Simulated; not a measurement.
# N4S4Sr2C4, PBE: a self-consistent calculation at fixed positions

Program: an electronic-structure code (development build), plane waves with its own PAW datasets. The cell is strained, with displaced atoms. It was generated, and needn't be a real material.

## Input

Lengths are in Å, energies in eV and positions fractional. Keys for the starting density, mixing and convergence are left out.

```yaml
crystal:
  lattice:
    - [5.006041, 3.226768, 0.104271]
    - [5.141432, -3.428047, -0.029184]
    - [0.127565, -0.168728, -7.956403]
  atoms:
    - { symbol: "N", position: [0.725049, 0.160724, 0.456677] }
    - { symbol: "N", position: [0.846522, 0.275368, 0.052197] }
    - { symbol: "N", position: [0.269494, 0.826963, 0.556633] }
    - { symbol: "N", position: [0.177705, 0.742355, 0.949294] }
    - { symbol: S, position: [0.233317, 0.364404, 0.327598] }
    - { symbol: S, position: [0.646631, 0.769171, 0.174469] }
    - { symbol: S, position: [0.754539, 0.640185, 0.6716] }
    - { symbol: S, position: [0.353572, 0.238781, 0.829845] }
    - { symbol: Sr, position: [0.101938, 0.915294, 0.240983] }
    - { symbol: Sr, position: [0.930193, 0.109192, 0.764267] }
    - { symbol: C, position: [0.524477, 0.23464, 0.399047] }
    - { symbol: C, position: [0.748225, 0.474047, 0.109416] }
    - { symbol: C, position: [0.488172, 0.754257, 0.591565] }
    - { symbol: C, position: [0.237587, 0.52431, 0.891356] }
kpoints:
  mp_grid: { grid: [4, 3, 3], shift: [0.0, 0.5, 0.0] }
magnetization:
  spin_polarized: false
scf:
  occupations: { method: fermi_dirac }
  lower_state_search: "off"
hamiltonian:
  pseudopotentials: { kind: paw }
  xc: pbe
basis:
  ecutwfc: 420
```

## Result

- Free energy: -13240.7154 eV per cell, -945.7654 eV per atom (its zero depends on the PAW datasets)
- Energy extrapolated to zero smearing: -13240.7154 eV per cell
- Valence electrons: 80
- k-points at the start of the run: 19
- Spin: not polarised

Electrons near each atom are the smooth valence density's integral over a sphere (radii in Å: N 1.02, S 1.32, Sr 1.40, C 1.06). The spheres may overlap, only waves up to 11 Å⁻¹ are summed, and the values aren't ionic charges.

| Atom | Electrons |
|---|---|
| N 1 | 5.33 |
| N 2 | 5.22 |
| N 3 | 5.24 |
| N 4 | 4.97 |
| S 5 | 5.59 |
| S 6 | 5.42 |
| S 7 | 5.79 |
| S 8 | 5.51 |
| Sr 9 | 8.01 |
| Sr 10 | 8.03 |
| C 11 | 4.78 |
| C 12 | 4.40 |
| C 13 | 4.78 |
| C 14 | 4.13 |

Long-wave Fourier components of the smooth valence density, as the integral over the cell of the density times exp(-iG·r), in electrons:

| h k l | d, Å | Re | Im |
|---|---|---|---|
| 0 0 1 | 7.952 | 0.76 | 0.04 |
| 0 1 0 | 5.663 | 4.53 | -0.61 |
| 1 0 0 | 5.461 | 4.68 | -1.42 |
| 1 1 0 | 5.071 | 14.3 | -3.04 |
| 0 1 1 | 4.701 | -5.69 | -1.10 |
| 1 0 -1 | 4.566 | 7.73 | -1.20 |
| 0 1 -1 | 4.530 | -6.30 | 0.10 |
| 1 0 1 | 4.440 | 9.08 | -0.14 |
| 1 1 1 | 4.290 | 2.21 | -0.64 |
| 1 1 -1 | 4.261 | 0.01 | -1.51 |
| 0 0 2 | 3.976 | -4.03 | -0.07 |
| 1 -1 0 | 3.323 | -1.87 | 0.57 |
| 0 1 2 | 3.316 | 7.99 | 0.98 |
| 1 0 -2 | 3.261 | -17.9 | 0.65 |

This state isn't known to be the ground state.
